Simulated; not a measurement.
# V2Cr4O8, PBE +U: a self-consistent calculation at fixed positions

Program: an electronic-structure code (development build), plane waves with its own PAW datasets. The cell is a known structure type with other elements put in, at an estimated volume. It was generated, and needn't be a real material.

## Input

Lengths are in Å, energies in eV and positions fractional. Keys for the starting density, mixing and convergence are left out.

```yaml
crystal:
  lattice:
    - [-3.04694293, 3.04694293, 3.93221232]
    - [3.04694293, -3.04694293, 3.93221232]
    - [3.04694293, 3.04694293, -3.93221232]
  atoms:
    - { symbol: V, position: [0.625, 0.375, 0.25], spin: 2.0 }
    - { symbol: V, position: [0.375, 0.625, 0.75], spin: -2.0 }
    - { symbol: Cr, position: [0.0, 0.0, 0.0], spin: 3.0 }
    - { symbol: Cr, position: [0.0, 0.5, 0.0], spin: -3.0 }
    - { symbol: Cr, position: [0.5, 0.0, 0.5], spin: 3.0 }
    - { symbol: Cr, position: [0.0, 0.0, 0.5], spin: -3.0 }
    - { symbol: O, position: [0.78867, 0.25374, 0.53493], spin: 0.0 }
    - { symbol: O, position: [0.25374, 0.21881, 0.46507], spin: 0.0 }
    - { symbol: O, position: [0.21881, 0.25374, 0.96507], spin: 0.0 }
    - { symbol: O, position: [0.25374, 0.78867, 0.03493], spin: 0.0 }
    - { symbol: O, position: [0.21133, 0.74626, 0.46507], spin: 0.0 }
    - { symbol: O, position: [0.74626, 0.21133, 0.96507], spin: 0.0 }
    - { symbol: O, position: [0.78119, 0.74626, 0.03493], spin: 0.0 }
    - { symbol: O, position: [0.74626, 0.78119, 0.53493], spin: 0.0 }
kpoints:
  mp_grid: { grid: [4, 4, 4], shift: [0.5, 0.5, 0.5] }
magnetization:
  spin_polarized: true
scf:
  occupations: { method: fermi_dirac }
hamiltonian:
  pseudopotentials: { kind: paw }
  xc: pbe
  hubbard:
    projectors: all-electron-ortho-atomic
    sites:
      - { species: Cr, l: d, u: 2.92, j: 0.61 }
      - { species: V, l: d, u: 4.07, j: 0.59 }
basis:
  ecutwfc: 420
```

## Result

- Free energy: -23873.3959 eV per cell, -1705.2426 eV per atom (its zero depends on the PAW datasets)
- Energy extrapolated to zero smearing: -23873.3942 eV per cell
- Valence electrons: 130
- k-points at the start of the run: 32 (the crystal's symmetry wasn't imposed)
- Spin: collinear
- Total spin moment of the cell: about 0.0 μB

Electrons near each atom are the smooth valence density's integral over a sphere (radii in Å: V 1.40, Cr 1.40, O 0.95). The spheres may overlap, only waves up to 11 Å⁻¹ are summed, and the values aren't ionic charges. The spin moments are the program's own, from other spheres that don't overlap.

| Atom | Electrons | Spin moment, μB |
|---|---|---|
| V 1 | 12.55 | 2.00 |
| V 2 | 12.55 | -2.00 |
| Cr 3 | 14.01 | 2.38 |
| Cr 4 | 14.01 | -2.38 |
| Cr 5 | 14.01 | 2.38 |
| Cr 6 | 14.01 | -2.38 |
| O 7 | 5.79 | -0.01 |
| O 8 | 5.79 | 0.01 |
| O 9 | 5.79 | -0.01 |
| O 10 | 5.79 | 0.01 |
| O 11 | 5.79 | 0.01 |
| O 12 | 5.79 | -0.01 |
| O 13 | 5.79 | 0.01 |
| O 14 | 5.79 | -0.01 |

Long-wave Fourier components of the smooth valence density, as its integral over the cell times exp(-iG·r), in electrons:

| h k l | d, Å | Re | Im |
|---|---|---|---|
| 1 0 -1 | 4.817 | 12.4 | 0.03 |
| 0 1 0 | 4.817 | 12.4 | 0.03 |
| 0 1 -1 | 4.817 | -12.4 | -0.03 |
| 1 0 0 | 4.817 | 12.4 | 0.03 |
| 1 -1 1 | 3.047 | -18.6 | 0.00 |
| 1 -1 -1 | 3.047 | 18.6 | 0.00 |
| 2 0 -1 | 2.905 | 16.0 | -0.10 |
| 0 2 -1 | 2.905 | -16.0 | 0.10 |
| 1 1 0 | 2.905 | 16.0 | -0.10 |
| 1 1 -2 | 2.905 | -16.0 | 0.10 |
| 2 -1 -1 | 2.575 | -23.5 | 0.06 |
| 0 1 1 | 2.575 | -23.5 | 0.06 |
| 0 1 -2 | 2.575 | 23.5 | -0.06 |
| 1 0 1 | 2.575 | 23.5 | -0.06 |

This state isn't known to be the ground state.
